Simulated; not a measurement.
# F6CsBr, PBE: a self-consistent calculation at fixed positions

Program: an electronic-structure code (development build), plane waves with its own PAW datasets. The cell is strained, with displaced atoms. It was generated, and needn't be a real material.

## Input

Lengths are in Å, energies in eV and positions fractional. Keys for the starting density, mixing and convergence are left out.

```yaml
crystal:
  lattice:
    - [5.270322, 0.015355, 0.055268]
    - [-0.581449, 5.316948, -0.012926]
    - [-0.54419, -0.687419, 5.194342]
  atoms:
    - { symbol: F, position: [0.115567, 0.839934, 0.744455] }
    - { symbol: F, position: [0.677095, 0.069349, 0.780619] }
    - { symbol: F, position: [0.759727, 0.698713, 0.080074] }
    - { symbol: F, position: [0.893678, 0.187309, 0.25804] }
    - { symbol: F, position: [0.298469, 0.915632, 0.22053] }
    - { symbol: F, position: [0.208542, 0.267113, 0.928791] }
    - { symbol: Cs, position: [0.466906, 0.524558, 0.519424] }
    - { symbol: Br, position: [0.026106, 0.955665, 0.071607] }
kpoints:
  mp_grid: { grid: [4, 4, 4], shift: [0.0, 0.0, 0.5] }
magnetization:
  spin_polarized: false
scf:
  occupations: { method: fermi_dirac }
  lower_state_search: "off"
hamiltonian:
  pseudopotentials: { kind: paw }
  xc: pbe
basis:
  ecutwfc: 420
```

## Result

- Free energy: -13296.4838 eV per cell, -1662.0605 eV per atom (its zero depends on the PAW datasets)
- Energy extrapolated to zero smearing: -13296.4829 eV per cell
- Valence electrons: 58
- k-points at the start of the run: 32
- Spin: not polarised

Electrons near each atom are the smooth valence density's integral over a sphere (radii in Å: F 0.96, Cs 1.40, Br 1.40). The spheres may overlap, only waves up to 11 Å⁻¹ are summed, and the values aren't ionic charges.

| Atom | Electrons |
|---|---|
| F 1 | 6.67 |
| F 2 | 6.58 |
| F 3 | 6.66 |
| F 4 | 6.72 |
| F 5 | 6.81 |
| F 6 | 6.60 |
| Cs 7 | 6.70 |
| Br 8 | 7.90 |

Long-wave Fourier components of the smooth valence density, as its integral over the cell times exp(-iG·r), in electrons:

| h k l | d, Å | Re | Im |
|---|---|---|---|
| 0 1 0 | 5.272 | 13.3 | 1.73 |
| 1 0 0 | 5.211 | 5.79 | -2.23 |
| 0 0 1 | 5.199 | 11.7 | -1.15 |
| 0 1 -1 | 3.973 | 6.57 | -0.21 |
| 1 -1 0 | 3.947 | 6.96 | -0.21 |
| 1 0 -1 | 3.896 | 5.97 | 2.97 |
| 1 1 0 | 3.504 | 7.32 | -2.69 |
| 1 0 1 | 3.497 | 8.98 | -1.99 |
| 0 1 1 | 3.479 | 6.48 | 0.13 |
| 1 -1 1 | 3.171 | 7.99 | -3.00 |
| 1 1 -1 | 3.149 | 4.29 | -0.44 |
| 1 -1 -1 | 3.118 | 5.49 | -1.62 |
| 1 1 1 | 2.712 | -23.8 | -2.73 |
| 0 2 0 | 2.636 | -5.31 | -0.14 |

This state isn't known to be the ground state.
